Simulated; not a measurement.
# Hf4Au4, r2SCAN: a self-consistent calculation at fixed positions

Program: an electronic-structure code (development build), plane waves with its own PAW datasets. The cell is a known structure type with other elements put in, at an estimated volume. It was generated, and needn't be a real material.

## Input

Lengths are in Å, energies in eV and positions fractional. Keys for the starting density, mixing and convergence are left out.

```yaml
crystal:
  lattice:
    - [1.93203, 3.346373, 0.0]
    - [-1.93203, 3.346373, 0.0]
    - [0.0, 0.0, 13.07015]
  atoms:
    - { symbol: Hf, position: [0.33333, 0.33334, 0.117] }
    - { symbol: Hf, position: [0.66666, 0.66667, 0.617] }
    - { symbol: Hf, position: [0.33333, 0.33334, 0.383] }
    - { symbol: Hf, position: [0.66667, 0.66667, 0.883] }
    - { symbol: Au, position: [0.0, 0.0, 0.0] }
    - { symbol: Au, position: [0.0, 0.0, 0.5] }
    - { symbol: Au, position: [0.66667, 0.66666, 0.25] }
    - { symbol: Au, position: [0.33334, 0.33333, 0.75] }
kpoints:
  mp_grid: { grid: [5, 5, 2], shift: [0.0, 0.0, 0.5] }
magnetization:
  spin_polarized: false
scf:
  occupations: { method: methfessel_paxton, width: 0.036 }
  lower_state_search: "off"
hamiltonian:
  pseudopotentials: { kind: paw }
  xc: r2scan
basis:
  ecutwfc: 500
```

## Result

- Free energy: -115587.4284 eV per cell, -14448.4286 eV per atom (its zero depends on the PAW datasets)
- Energy extrapolated to zero smearing: -115587.4283 eV per cell
- Valence electrons: 180
- k-points at the start of the run: 5
- Spin: not polarised

Electrons near each atom are the smooth valence density's integral over a sphere (radii in Å: Hf 1.40, Au 1.40). The spheres may overlap, only waves up to 11 Å⁻¹ are summed, and the values aren't ionic charges.

| Atom | Electrons |
|---|---|
| Hf 1 | 23.91 |
| Hf 2 | 23.91 |
| Hf 3 | 23.91 |
| Hf 4 | 23.91 |
| Au 5 | 18.29 |
| Au 6 | 18.29 |
| Au 7 | 18.07 |
| Au 8 | 18.07 |

Long-wave Fourier components of the smooth valence density, as its integral over the cell times exp(-iG·r), in electrons:

| h k l | d, Å | Re | Im |
|---|---|---|---|
| 0 0 2 | 6.535 | 9.49 | 0.00 |
| 1 1 0 | 3.346 | -24.2 | 0.00 |
| 0 1 0 | 3.346 | -24.2 | 0.00 |
| 1 0 0 | 3.346 | -24.2 | 0.00 |
| 0 0 4 | 3.268 | -21.4 | 0.00 |
| 1 1 1 | 3.242 | 20.5 | 0.00 |
| 1 1 -1 | 3.242 | -20.5 | 0.00 |
| 0 1 1 | 3.242 | -20.5 | 0.00 |
| 0 1 -1 | 3.242 | 20.5 | 0.00 |
| 1 0 1 | 3.242 | -20.5 | 0.00 |
| 1 0 -1 | 3.242 | 20.5 | 0.00 |
| 1 1 2 | 2.979 | 31.3 | 0.00 |
| 1 1 -2 | 2.979 | 31.3 | 0.00 |
| 0 1 2 | 2.979 | 31.3 | 0.00 |

This state isn't known to be the ground state.
